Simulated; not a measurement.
# Hf2Ni2Sn2, r2SCAN +U: a self-consistent calculation at fixed positions

Program: an electronic-structure code (development build), plane waves with its own PAW datasets. The cell is strained, with displaced atoms. It was generated, and needn't be a real material.

## Input

Lengths are in Å, energies in eV and positions fractional. Keys for the starting density, mixing and convergence are left out.

```yaml
crystal:
  lattice:
    - [-3.100574, 6.237263, 3.049707]
    - [3.068404, -0.025754, 3.069046]
    - [3.045982, 3.093002, -0.003333]
  atoms:
    - { symbol: Hf, position: [0.012934, 0.994492, 0.032724] }
    - { symbol: Hf, position: [0.491892, 0.543278, 0.978509] }
    - { symbol: Ni, position: [0.252198, 0.730101, 0.466598] }
    - { symbol: Ni, position: [0.760431, 0.254618, 0.502399] }
    - { symbol: Sn, position: [0.152253, 0.352957, 0.285411] }
    - { symbol: Sn, position: [0.643671, 0.897189, 0.230068] }
kpoints:
  mp_grid: { grid: [3, 5, 5], shift: [0.0, 0.0, 0.0] }
magnetization:
  spin_polarized: false
scf:
  occupations: { method: tetrahedron }
  lower_state_search: "off"
hamiltonian:
  pseudopotentials: { kind: paw }
  xc: r2scan
  hubbard:
    projectors: all-electron-ortho-atomic
    sites: [{ species: Ni, l: d, u_eff: 3.01 }]
basis:
  ecutwfc: 500
```

## Result

- Free energy: -55229.1628 eV per cell, -9204.8605 eV per atom (its zero depends on the PAW datasets)
- Valence electrons: 116
- k-points at the start of the run: 38
- Spin: not polarised

Electrons near each atom are the smooth valence density's integral over a sphere (radii in Å: Hf 1.40, Ni 1.38, Sn 1.40). The spheres may overlap, only waves up to 11 Å⁻¹ are summed, and the values aren't ionic charges.

| Atom | Electrons |
|---|---|
| Hf 1 | 24.00 |
| Hf 2 | 24.08 |
| Ni 3 | 17.86 |
| Ni 4 | 17.66 |
| Sn 5 | 13.00 |
| Sn 6 | 12.78 |

Eigenvalues of the Hubbard occupation matrices (for one spin):

- Ni 3 3d: 0.88 0.88 0.92 0.92 0.93
- Ni 4 3d: 0.88 0.88 0.92 0.92 0.93

Long-wave Fourier components of the smooth valence density, as the integral over the cell of the density times exp(-iG·r), in electrons:

| h k l | d, Å | Re | Im |
|---|---|---|---|
| 1 0 0 | 7.129 | 0.28 | -3.57 |
| 1 0 1 | 3.734 | -6.80 | -6.24 |
| 0 1 0 | 3.713 | 0.26 | 3.95 |
| 0 1 1 | 3.690 | 5.97 | 0.61 |
| 1 -1 0 | 3.580 | 10.6 | 24.9 |
| 2 0 0 | 3.565 | 3.22 | -16.7 |
| 0 0 1 | 3.545 | 7.61 | -22.6 |
| 1 1 1 | 3.540 | 12.5 | 8.75 |
| 2 0 1 | 3.112 | 45.7 | 3.79 |
| 1 1 0 | 3.066 | 45.8 | -2.03 |
| 1 -1 -1 | 3.065 | 44.9 | 1.41 |
| 2 -1 0 | 2.853 | 2.93 | -12.2 |
| 2 1 1 | 2.823 | -6.70 | -6.55 |
| 1 0 -1 | 2.809 | 0.86 | 4.86 |

This state isn't known to be the ground state. Spin polarisation was switched off, and a magnetic state may lie much lower.
